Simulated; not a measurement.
# GaP, Hartree-Fock: a self-consistent calculation at fixed positions

Program: an electronic-structure code (development build), plane waves with its own PAW datasets. The cell is a known structure type with other elements put in, then strained and with its atoms displaced. It was generated, and needn't be a real material.

## Input

Lengths are in Å, energies in eV and positions fractional. Keys for the starting density, mixing and convergence are left out.

```yaml
crystal:
  lattice:
    - [-0.232598, 2.834472, 2.758874]
    - [2.763303, -0.066806, 2.593081]
    - [2.701933, 2.607309, -0.005436]
  atoms:
    - { symbol: Ga, position: [0.002709, 0.934113, 0.089591] }
    - { symbol: P, position: [0.23005, 0.358083, 0.134831] }
kpoints:
  mp_grid: { grid: [3, 4, 4], shift: [0, 0, 0] }
magnetization:
  spin_polarized: false
scf:
  occupations: { method: fermi_dirac, width: 0.0861 }
hamiltonian:
  pseudopotentials: { kind: paw }
  xc: hf
basis:
  ecutwfc: 420
```

## Result

The hybrid ran on the mesh above. Its free energy and density were then corrected to a 5×6×6 mesh, by adding the change that a PBE run showed between the two meshes.

- Free energy: -4485.8161 eV per cell, -2242.9081 eV per atom (its zero depends on the PAW datasets)
- Valence electrons: 18
- k-points at the start of the run: 26
- Spin: not polarised

Electrons near each atom are the smooth valence density's integral over a sphere (radii in Å: Ga 1.40, P 1.39). The spheres may overlap, only waves up to 11 Å⁻¹ are summed, and the values aren't ionic charges.

| Atom | Electrons |
|---|---|
| Ga 1 | 12.34 |
| P 2 | 5.07 |

Long-wave Fourier components of the smooth valence density, as its integral over the cell times exp(-iG·r), in electrons:

| h k l | d, Å | Re | Im |
|---|---|---|---|
| 1 0 0 | 3.422 | 9.93 | -2.58 |
| 0 1 0 | 3.156 | 7.06 | 2.03 |
| 0 0 1 | 3.072 | 8.98 | -6.32 |
| 1 1 1 | 3.070 | 8.67 | 0.48 |
| 0 1 1 | 2.833 | 7.00 | -1.32 |
| 1 0 1 | 2.740 | 6.25 | -5.86 |
| 1 1 0 | 2.672 | 6.66 | 3.98 |
| 1 -1 0 | 2.078 | 6.71 | -2.80 |
| 1 0 -1 | 2.002 | 6.32 | 3.55 |
| 2 1 1 | 1.967 | 7.04 | -1.24 |
| 1 2 1 | 1.891 | 6.35 | 1.57 |
| 1 1 2 | 1.876 | 5.08 | -4.42 |
| 0 1 -1 | 1.863 | 3.76 | 5.51 |
| 1 -1 -1 | 1.785 | 6.35 | 0.80 |

This state isn't known to be the ground state.
